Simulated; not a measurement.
# AgAu, a composed functional: a self-consistent calculation at fixed positions

Program: an electronic-structure code (development build), plane waves with its own PAW datasets. The cell is a crystal's, with a point defect. It was generated, and needn't be a real material.

## Input

Lengths are in Å, energies in eV and positions fractional. Keys for the starting density, mixing and convergence are left out.

```yaml
crystal:
  lattice:
    - [0.005087, 2.805216, 2.741164]
    - [2.75279, 0.066335, 2.679916]
    - [2.796361, 2.787539, 0.022763]
  atoms:
    - { symbol: Ag, position: [0.987891, 0.016706, 0.975601] }
    - { symbol: Au, position: [0.257568, 0.228286, 0.259169] }
kpoints:
  mp_grid: { grid: [3, 4, 3], shift: [0, 0, 0] }
magnetization:
  spin_polarized: false
scf:
  occupations: { method: fermi_dirac }
hamiltonian:
  pseudopotentials: { kind: paw }
  xc: { exchange: pbesol, correlation: pbesol, exx: { coeff: 0.132 } }
basis:
  ecutwfc: 420
```

## Result

The hybrid ran on the mesh above. Its free energy and density were then corrected to a 6×6×6 mesh, by adding the change that a PBEsol run showed between the two meshes.

- Free energy: -20558.7262 eV per cell, -10279.3631 eV per atom (its zero depends on the PAW datasets)
- Valence electrons: 38
- k-points at the start of the run: 19
- Spin: not polarised

Electrons near each atom are the smooth valence density's integral over a sphere (radii in Å: Ag 1.40, Au 1.40). The spheres may overlap, only waves up to 11 Å⁻¹ are summed, and the values aren't ionic charges.

| Atom | Electrons |
|---|---|
| Ag 1 | 18.69 |
| Au 2 | 18.28 |

Long-wave Fourier components of the smooth valence density, as its integral over the cell times exp(-iG·r), in electrons:

| h k l | d, Å | Re | Im |
|---|---|---|---|
| 1 1 1 | 3.204 | 12.7 | 14.0 |
| 1 0 0 | 3.198 | 12.5 | -11.3 |
| 0 0 1 | 3.169 | 12.2 | -10.2 |
| 0 1 0 | 3.103 | 14.5 | -13.3 |
| 0 1 1 | 2.772 | 1.00 | -0.27 |
| 1 0 1 | 2.762 | 0.73 | 3.84 |
| 1 1 0 | 2.698 | 1.05 | -1.27 |
| 1 1 2 | 1.974 | 14.9 | 2.08 |
| 2 1 1 | 1.960 | 14.8 | 1.51 |
| 1 0 -1 | 1.947 | 14.8 | -0.56 |
| 1 -1 0 | 1.939 | 14.5 | 0.22 |
| 1 2 1 | 1.919 | 14.4 | 1.25 |
| 0 1 -1 | 1.901 | 13.9 | -0.74 |
| 2 1 2 | 1.683 | 5.55 | -2.79 |

This state isn't known to be the ground state.
